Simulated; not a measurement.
# In8Au4Ca4, a composed functional: a self-consistent calculation at fixed positions

Program: an electronic-structure code (development build), plane waves with its own PAW datasets. The cell is a slab in vacuum. It was generated, and needn't be a real material.

## Input

Lengths are in Å, energies in eV and positions fractional. Keys for the starting density, mixing and convergence are left out.

```yaml
crystal:
  lattice:
    - [7.535764, 0.0, 0.0]
    - [0.183609, 8.906668, 0.0]
    - [0.0, 0.0, 13.561663]
  atoms:
    - { symbol: In, position: [0.957057, 0.02807, 0.122236] }
    - { symbol: In, position: [0.96485, 0.615215, 0.340017] }
    - { symbol: In, position: [0.444252, 0.402961, 0.171819] }
    - { symbol: In, position: [0.460819, 0.005882, 0.371154] }
    - { symbol: In, position: [0.07801, 0.405199, 0.167787] }
    - { symbol: In, position: [0.060794, 0.007111, 0.375413] }
    - { symbol: In, position: [0.552668, 0.021855, 0.126124] }
    - { symbol: In, position: [0.55477, 0.621022, 0.340494] }
    - { symbol: Au, position: [0.749369, 0.293433, 0.070043] }
    - { symbol: Au, position: [0.751722, 0.884989, 0.283036] }
    - { symbol: Au, position: [0.254309, 0.543082, 0.005495] }
    - { symbol: Au, position: [0.273527, 0.143498, 0.221888] }
    - { symbol: Ca, position: [0.754187, 0.662137, 0.091271] }
    - { symbol: Ca, position: [0.749874, 0.255382, 0.306825] }
    - { symbol: Ca, position: [0.25823, 0.772551, 0.189188] }
    - { symbol: Ca, position: [0.264933, 0.37538, 0.400916] }
kpoints:
  mp_grid: { grid: [3, 2, 1], shift: [0.5, 0.0, 0.0] }
magnetization:
  spin_polarized: false
scf:
  occupations: { method: fermi_dirac }
  lower_state_search: "off"
hamiltonian:
  pseudopotentials: { kind: paw }
  xc:
    exchange: { pbe: { weight: 1.0, kappa: 0.624, mu: 0.2212 } }
    correlation: pbesol
basis:
  ecutwfc: 420
```

## Result

- Free energy: -104745.8431 eV per cell, -6546.6152 eV per atom (its zero depends on the PAW datasets)
- Energy extrapolated to zero smearing: -104745.6337 eV per cell
- Valence electrons: 220
- k-points at the start of the run: 4
- Spin: not polarised

Electrons near each atom are the smooth valence density's integral over a sphere (radii in Å: In 1.40, Au 1.40, Ca 1.40). The spheres may overlap, only waves up to 11 Å⁻¹ are summed, and the values aren't ionic charges.

| Atom | Electrons |
|---|---|
| In 1 | 11.42 |
| In 2 | 11.42 |
| In 3 | 11.55 |
| In 4 | 11.49 |
| In 5 | 11.51 |
| In 6 | 11.40 |
| In 7 | 11.48 |
| In 8 | 11.43 |
| Au 9 | 17.77 |
| Au 10 | 17.87 |
| Au 11 | 17.71 |
| Au 12 | 17.96 |
| Ca 13 | 8.29 |
| Ca 14 | 8.38 |
| Ca 15 | 8.38 |
| Ca 16 | 8.36 |

Long-wave Fourier components of the smooth valence density, as the integral over the cell of the density times exp(-iG·r), in electrons:

| h k l | d, Å | Re | Im |
|---|---|---|---|
| 0 0 1 | 13.562 | 34.2 | -152 |
| 0 1 0 | 8.907 | 2.67 | -15.5 |
| 1 0 0 | 7.534 | -4.53 | -3.13 |
| 0 1 1 | 7.445 | -30.6 | -32.0 |
| 0 1 -1 | 7.445 | -9.80 | 2.21 |
| 0 0 2 | 6.781 | -32.5 | -11.9 |
| 1 0 1 | 6.586 | 3.34 | 5.30 |
| 1 0 -1 | 6.586 | -3.64 | -2.78 |
| 1 1 0 | 5.812 | -9.17 | 18.6 |
| 1 -1 0 | 5.695 | 7.10 | 14.0 |
| 0 1 2 | 5.395 | -51.2 | 2.34 |
| 0 1 -2 | 5.395 | -2.72 | -6.05 |
| 1 1 1 | 5.342 | 23.5 | 31.0 |
| 1 1 -1 | 5.342 | 13.5 | -3.52 |

This state isn't known to be the ground state.
